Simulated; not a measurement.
# VO3Ba, a composed functional: a self-consistent calculation at fixed positions

Program: an electronic-structure code (development build), plane waves with its own PAW datasets. The cell is a known structure type with other elements put in, at an estimated volume. It was generated, and needn't be a real material.

## Input

Lengths are in Å, energies in eV and positions fractional. Keys for the starting density, mixing and convergence are left out.

```yaml
crystal:
  lattice:
    - [4.007478, 0.0, 0.0]
    - [0.0, 4.007478, 0.0]
    - [0.0, 0.0, 4.007478]
  atoms:
    - { symbol: V, position: [0.5, 0.5, 0.5], spin: 2.0 }
    - { symbol: O, position: [0.5, 0.5, 0.0], spin: 0.0 }
    - { symbol: O, position: [0.0, 0.5, 0.5], spin: 0.0 }
    - { symbol: O, position: [0.5, 0.0, 0.5], spin: 0.0 }
    - { symbol: Ba, position: [0.0, 0.0, 0.0], spin: 0.0 }
kpoints:
  mp_grid: { grid: [5, 5, 5], shift: [0, 0, 0] }
magnetization:
  spin_polarized: true
scf:
  occupations: { method: methfessel_paxton, width: 0.0167 }
hamiltonian:
  pseudopotentials: { kind: paw }
  xc:
    exchange: pbe
    correlation: pbe
    exx: [{ coeff: 0.375, omega: 0.88 }, { coeff: 0.069 }]
basis:
  ecutwfc: 420
```

## Result

- Free energy: -10573.7321 eV per cell, -2114.7464 eV per atom (its zero depends on the PAW datasets)
- Energy extrapolated to zero smearing: -10573.7321 eV per cell
- Valence electrons: 41
- k-points at the start of the run: 10
- Spin: collinear
- Total spin moment of the cell: about 1.0 μB

Electrons near each atom are the smooth valence density's integral over a sphere (radii in Å: V 1.40, O 0.95, Ba 1.40). The spheres may overlap, only waves up to 11 Å⁻¹ are summed, and the values aren't ionic charges. The spin moments are the program's own, from other spheres that don't overlap.

| Atom | Electrons | Spin moment, μB |
|---|---|---|
| V 1 | 12.66 | 0.86 |
| O 2 | 5.72 | -0.01 |
| O 3 | 5.72 | -0.01 |
| O 4 | 5.72 | -0.01 |
| Ba 5 | 7.42 | 0.00 |

Long-wave Fourier components of the smooth valence density, as its integral over the cell times exp(-iG·r), in electrons:

| h k l | d, Å | Re | Im |
|---|---|---|---|
| 0 0 1 | 4.008 | -9.51 | 0.00 |
| 0 1 0 | 4.008 | -9.51 | 0.00 |
| 1 0 0 | 4.008 | -9.51 | 0.00 |
| 0 1 1 | 2.834 | 6.40 | 0.00 |
| 0 1 -1 | 2.834 | 6.50 | 0.00 |
| 1 0 1 | 2.834 | 6.50 | 0.00 |
| 1 0 -1 | 2.834 | 6.40 | 0.00 |
| 1 1 0 | 2.834 | 6.50 | 0.00 |
| 1 -1 0 | 2.834 | 6.40 | 0.00 |
| 1 1 1 | 2.314 | 6.15 | 0.00 |
| 1 1 -1 | 2.314 | 6.15 | 0.00 |
| 1 -1 1 | 2.314 | 6.15 | 0.00 |
| 1 -1 -1 | 2.314 | 6.24 | 0.00 |
| 0 0 2 | 2.004 | 15.7 | 0.00 |

This state isn't known to be the ground state.
